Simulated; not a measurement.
# Ru4Ga12, PBE: a self-consistent calculation at fixed positions

Program: an electronic-structure code (development build), plane waves with its own PAW datasets. The cell is strained, with displaced atoms. It was generated, and needn't be a real material.

## Input

Lengths are in Å, energies in eV and positions fractional. Keys for the starting density, mixing and convergence are left out.

```yaml
crystal:
  lattice:
    - [6.276466, 0.043034, -0.073564]
    - [0.043034, 6.775101, -0.046148]
    - [-0.076215, -0.047812, 6.684697]
  atoms:
    - { symbol: Ru, position: [0.346052, 0.332488, 0.025424] }
    - { symbol: Ru, position: [0.150306, 0.836922, 0.500145] }
    - { symbol: Ru, position: [0.673387, 0.645458, 0.992798] }
    - { symbol: Ru, position: [0.828172, 0.161055, 0.479846] }
    - { symbol: Ga, position: [0.015368, 0.529457, 0.012816] }
    - { symbol: Ga, position: [0.986246, 0.511575, 0.499844] }
    - { symbol: Ga, position: [0.483811, 0.023165, 0.493574] }
    - { symbol: Ga, position: [0.50269, 0.014087, 0.994733] }
    - { symbol: Ga, position: [0.172333, 0.168231, 0.281221] }
    - { symbol: Ga, position: [0.332254, 0.657141, 0.778255] }
    - { symbol: Ga, position: [0.842657, 0.797721, 0.264142] }
    - { symbol: Ga, position: [0.645279, 0.355231, 0.761365] }
    - { symbol: Ga, position: [0.650108, 0.342283, 0.232712] }
    - { symbol: Ga, position: [0.857711, 0.85163, 0.733586] }
    - { symbol: Ga, position: [0.346519, 0.671082, 0.243943] }
    - { symbol: Ga, position: [0.141027, 0.170417, 0.742718] }
kpoints:
  mp_grid: { grid: [3, 3, 3], shift: [0.0, 0.0, 0.0] }
magnetization:
  spin_polarized: false
scf:
  occupations: { method: fermi_dirac }
  lower_state_search: "off"
hamiltonian:
  pseudopotentials: { kind: paw }
  xc: pbe
basis:
  ecutwfc: 420
```

## Result

- Free energy: -68914.8471 eV per cell, -4307.1779 eV per atom (its zero depends on the PAW datasets)
- Energy extrapolated to zero smearing: -68914.8215 eV per cell
- Valence electrons: 220
- k-points at the start of the run: 14
- Spin: not polarised

Electrons near each atom are the smooth valence density's integral over a sphere (radii in Å: Ru 1.40, Ga 1.40). The spheres may overlap, only waves up to 11 Å⁻¹ are summed, and the values aren't ionic charges.

| Atom | Electrons |
|---|---|
| Ru 1 | 15.56 |
| Ru 2 | 15.51 |
| Ru 3 | 15.52 |
| Ru 4 | 15.41 |
| Ga 5 | 12.36 |
| Ga 6 | 12.07 |
| Ga 7 | 12.21 |
| Ga 8 | 12.03 |
| Ga 9 | 12.22 |
| Ga 10 | 12.08 |
| Ga 11 | 12.29 |
| Ga 12 | 12.08 |
| Ga 13 | 12.38 |
| Ga 14 | 12.10 |
| Ga 15 | 12.13 |
| Ga 16 | 12.02 |

Long-wave Fourier components of the smooth valence density, as the integral over the cell of the density times exp(-iG·r), in electrons:

| h k l | d, Å | Re | Im |
|---|---|---|---|
| 0 1 0 | 6.774 | -4.63 | 0.40 |
| 0 0 1 | 6.683 | -0.56 | -4.48 |
| 1 0 0 | 6.275 | 0.53 | -0.73 |
| 0 1 -1 | 4.790 | -30.9 | -0.74 |
| 0 1 1 | 4.725 | -33.8 | 3.95 |
| 1 1 0 | 4.633 | -4.62 | 5.99 |
| 1 0 -1 | 4.628 | -31.0 | -3.08 |
| 1 -1 0 | 4.574 | -2.53 | -13.2 |
| 1 0 1 | 4.523 | -32.1 | 2.16 |
| 1 1 -1 | 3.856 | -27.2 | -3.22 |
| 1 -1 -1 | 3.788 | 30.0 | -1.18 |
| 1 1 1 | 3.762 | -26.2 | 7.43 |
| 1 -1 1 | 3.761 | 24.0 | 2.38 |
| 0 2 0 | 3.387 | -17.1 | -11.1 |

This state isn't known to be the ground state.
